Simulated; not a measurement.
# K2Br2O4, a composed functional: a self-consistent calculation at fixed positions

Program: an electronic-structure code (development build), plane waves with its own PAW datasets. The cell is a known structure type with other elements put in, at an estimated volume. It was generated, and needn't be a real material.

## Input

Lengths are in Å, energies in eV and positions fractional. Keys for the starting density, mixing and convergence are left out.

```yaml
crystal:
  lattice:
    - [3.098982, 3.217604, 0.0]
    - [3.098982, -3.217604, 0.0]
    - [0.0, 0.0, -7.439555]
  atoms:
    - { symbol: K, position: [0.0, 0.0, 0.0] }
    - { symbol: K, position: [0.0, 0.0, 0.5] }
    - { symbol: Br, position: [0.46861, 0.53139, 0.75] }
    - { symbol: Br, position: [0.53139, 0.46861, 0.25] }
    - { symbol: O, position: [0.1184, 0.469, 0.75] }
    - { symbol: O, position: [0.8816, 0.531, 0.25] }
    - { symbol: O, position: [0.469, 0.1184, 0.25] }
    - { symbol: O, position: [0.531, 0.8816, 0.75] }
kpoints:
  mp_grid: { grid: [4, 4, 3], shift: [0.5, 0.5, 0.5] }
magnetization:
  spin_polarized: false
scf:
  occupations: { method: fermi_dirac, width: 0.1358 }
  lower_state_search: "off"
hamiltonian:
  pseudopotentials: { kind: paw }
  xc: { exchange: { rpw86: 0.42, pbe: 0.58 }, correlation: pbe }
basis:
  ecutwfc: 420
```

## Result

- Free energy: -10958.1785 eV per cell, -1369.7723 eV per atom (its zero depends on the PAW datasets)
- Energy extrapolated to zero smearing: -10958.1785 eV per cell
- Valence electrons: 56
- k-points at the start of the run: 12
- Spin: not polarised

Electrons near each atom are the smooth valence density's integral over a sphere (radii in Å: K 1.40, Br 1.40, O 0.95). The spheres may overlap, only waves up to 11 Å⁻¹ are summed, and the values aren't ionic charges.

| Atom | Electrons |
|---|---|
| K 1 | 7.83 |
| K 2 | 7.83 |
| Br 3 | 8.21 |
| Br 4 | 8.21 |
| O 5 | 5.87 |
| O 6 | 5.87 |
| O 7 | 5.87 |
| O 8 | 5.87 |

Long-wave Fourier components of the smooth valence density, as its integral over the cell times exp(-iG·r), in electrons:

| h k l | d, Å | Re | Im |
|---|---|---|---|
| 0 1 0 | 4.464 | 1.91 | 0.00 |
| 1 0 0 | 4.464 | 1.91 | 0.00 |
| 0 1 1 | 3.828 | -6.23 | 0.00 |
| 0 1 -1 | 3.828 | 6.23 | 0.00 |
| 1 0 1 | 3.828 | 6.23 | 0.00 |
| 1 0 -1 | 3.828 | -6.23 | 0.00 |
| 0 0 2 | 3.720 | -15.2 | 0.00 |
| 1 -1 0 | 3.218 | 5.28 | 0.00 |
| 1 1 0 | 3.099 | 0.36 | 0.00 |
| 1 -1 1 | 2.953 | -16.1 | 0.00 |
| 1 -1 -1 | 2.953 | 16.1 | 0.00 |
| 0 1 2 | 2.858 | 16.3 | 0.00 |
| 0 1 -2 | 2.858 | 16.3 | 0.00 |
| 1 0 2 | 2.858 | 16.3 | 0.00 |

This state isn't known to be the ground state.
